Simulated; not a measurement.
# Cr2S4Li2, r2SCAN: a self-consistent calculation at fixed positions

Program: an electronic-structure code (development build), plane waves with its own PAW datasets. The cell is disordered. It was generated, and needn't be a real material.

## Input

Lengths are in Å, energies in eV and positions fractional. Keys for the starting density, mixing and convergence are left out.

```yaml
crystal:
  lattice:
    - [4.733973, 0.453221, -0.312135]
    - [-0.052012, 4.968069, 0.912858]
    - [1.841562, 0.150783, 5.228705]
  atoms:
    - { symbol: Cr, position: [0.137535, 0.549784, 0.706582] }
    - { symbol: Cr, position: [0.787372, 0.172231, 0.098733] }
    - { symbol: S, position: [0.346654, 0.862453, 0.183618] }
    - { symbol: S, position: [0.586737, 0.644959, 0.845502] }
    - { symbol: S, position: [0.370996, 0.015417, 0.54946] }
    - { symbol: S, position: [0.839505, 0.701199, 0.377355] }
    - { symbol: Li, position: [0.234708, 0.377317, 0.216671] }
    - { symbol: Li, position: [0.843627, 0.117668, 0.610652] }
kpoints:
  mp_grid: { grid: [4, 4, 4], shift: [0.0, 0.5, 0.0] }
magnetization:
  spin_polarized: false
scf:
  occupations: { method: fermi_dirac }
  lower_state_search: "off"
hamiltonian:
  pseudopotentials: { kind: paw }
  xc: r2scan
basis:
  ecutwfc: 500
```

## Result

- Free energy: -10794.4252 eV per cell, -1349.3031 eV per atom (its zero depends on the PAW datasets)
- Energy extrapolated to zero smearing: -10794.2720 eV per cell
- Valence electrons: 58
- k-points at the start of the run: 32
- Spin: not polarised

Electrons near each atom are the smooth valence density's integral over a sphere (radii in Å: Cr 1.40, S 1.32, Li 1.40). The spheres may overlap, only waves up to 11 Å⁻¹ are summed, and the values aren't ionic charges.

| Atom | Electrons |
|---|---|
| Cr 1 | 13.01 |
| Cr 2 | 12.95 |
| S 3 | 5.36 |
| S 4 | 5.37 |
| S 5 | 5.39 |
| S 6 | 5.33 |
| Li 7 | 3.02 |
| Li 8 | 2.85 |

Long-wave Fourier components of the smooth valence density, as the integral over the cell of the density times exp(-iG·r), in electrons:

| h k l | d, Å | Re | Im |
|---|---|---|---|
| 0 0 1 | 5.250 | 2.02 | 1.60 |
| 0 1 0 | 4.955 | -2.48 | 0.47 |
| 1 0 0 | 4.587 | 5.10 | 1.31 |
| 1 0 1 | 4.016 | 7.21 | 12.3 |
| 0 1 1 | 3.982 | -4.22 | -19.9 |
| 1 1 0 | 3.400 | 1.86 | 6.17 |
| 1 1 1 | 3.390 | 6.59 | -7.85 |
| 1 -1 0 | 3.333 | -15.1 | 11.3 |
| 0 1 -1 | 3.315 | 8.62 | 4.40 |
| 1 0 -1 | 3.077 | -10.4 | 4.87 |
| 1 -1 1 | 2.905 | -4.97 | 3.81 |
| 1 -1 -1 | 2.730 | -0.17 | 8.04 |
| 0 0 2 | 2.625 | -6.10 | -13.5 |
| 1 0 2 | 2.590 | -3.13 | 4.93 |

This state isn't known to be the ground state. Spin polarisation was switched off, and a magnetic state may lie much lower.
